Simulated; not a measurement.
# Cs2F2, PBE: a self-consistent calculation at fixed positions

Program: an electronic-structure code (development build), plane waves with its own PAW datasets. The cell is strained, with displaced atoms. It was generated, and needn't be a real material.

## Input

Lengths are in Å, energies in eV and positions fractional. Keys for the starting density, mixing and convergence are left out.

```yaml
crystal:
  lattice:
    - [-3.209197, 6.202946, 3.1193]
    - [3.088682, -0.022352, 3.043487]
    - [3.073988, 3.037698, -0.007658]
  atoms:
    - { symbol: Cs, position: [0.010565, 0.061531, 0.962178] }
    - { symbol: Cs, position: [0.517009, 0.57106, 0.015027] }
    - { symbol: F, position: [0.243144, 0.751972, 0.420538] }
    - { symbol: F, position: [0.778855, 0.174933, 0.521154] }
kpoints:
  mp_grid: { grid: [3, 5, 5], shift: [0.5, 0.0, 0.5] }
magnetization:
  spin_polarized: false
scf:
  occupations: { method: fermi_dirac }
  lower_state_search: "off"
hamiltonian:
  pseudopotentials: { kind: paw }
  xc: pbe
basis:
  ecutwfc: 420
```

## Result

- Free energy: -12963.0084 eV per cell, -3240.7521 eV per atom (its zero depends on the PAW datasets)
- Energy extrapolated to zero smearing: -12963.0084 eV per cell
- Valence electrons: 32
- k-points at the start of the run: 38
- Spin: not polarised

Electrons near each atom are the smooth valence density's integral over a sphere (radii in Å: Cs 1.40, F 0.96). The spheres may overlap, only waves up to 11 Å⁻¹ are summed, and the values aren't ionic charges.

| Atom | Electrons |
|---|---|
| Cs 1 | 6.71 |
| Cs 2 | 6.71 |
| F 3 | 6.67 |
| F 4 | 6.67 |

Long-wave Fourier components of the smooth valence density, as the integral over the cell of the density times exp(-iG·r), in electrons:

| h k l | d, Å | Re | Im |
|---|---|---|---|
| 1 0 0 | 7.238 | 1.63 | 0.17 |
| 0 1 1 | 3.707 | 1.40 | 1.92 |
| 0 1 0 | 3.687 | 2.99 | 0.89 |
| 1 0 1 | 3.682 | -5.06 | 1.00 |
| 2 0 0 | 3.619 | -3.67 | 0.22 |
| 1 -1 0 | 3.560 | -3.22 | 5.94 |
| 0 0 1 | 3.538 | -3.43 | -1.54 |
| 1 1 1 | 3.527 | -4.08 | -7.24 |
| 1 -1 -1 | 3.111 | 16.3 | -3.67 |
| 2 0 1 | 3.074 | 15.9 | -0.20 |
| 1 1 0 | 3.066 | 16.6 | -1.23 |
| 2 -1 0 | 2.858 | -4.54 | 1.81 |
| 1 0 -1 | 2.837 | 2.00 | -1.31 |
| 2 1 1 | 2.815 | -2.42 | 0.21 |

This state isn't known to be the ground state.
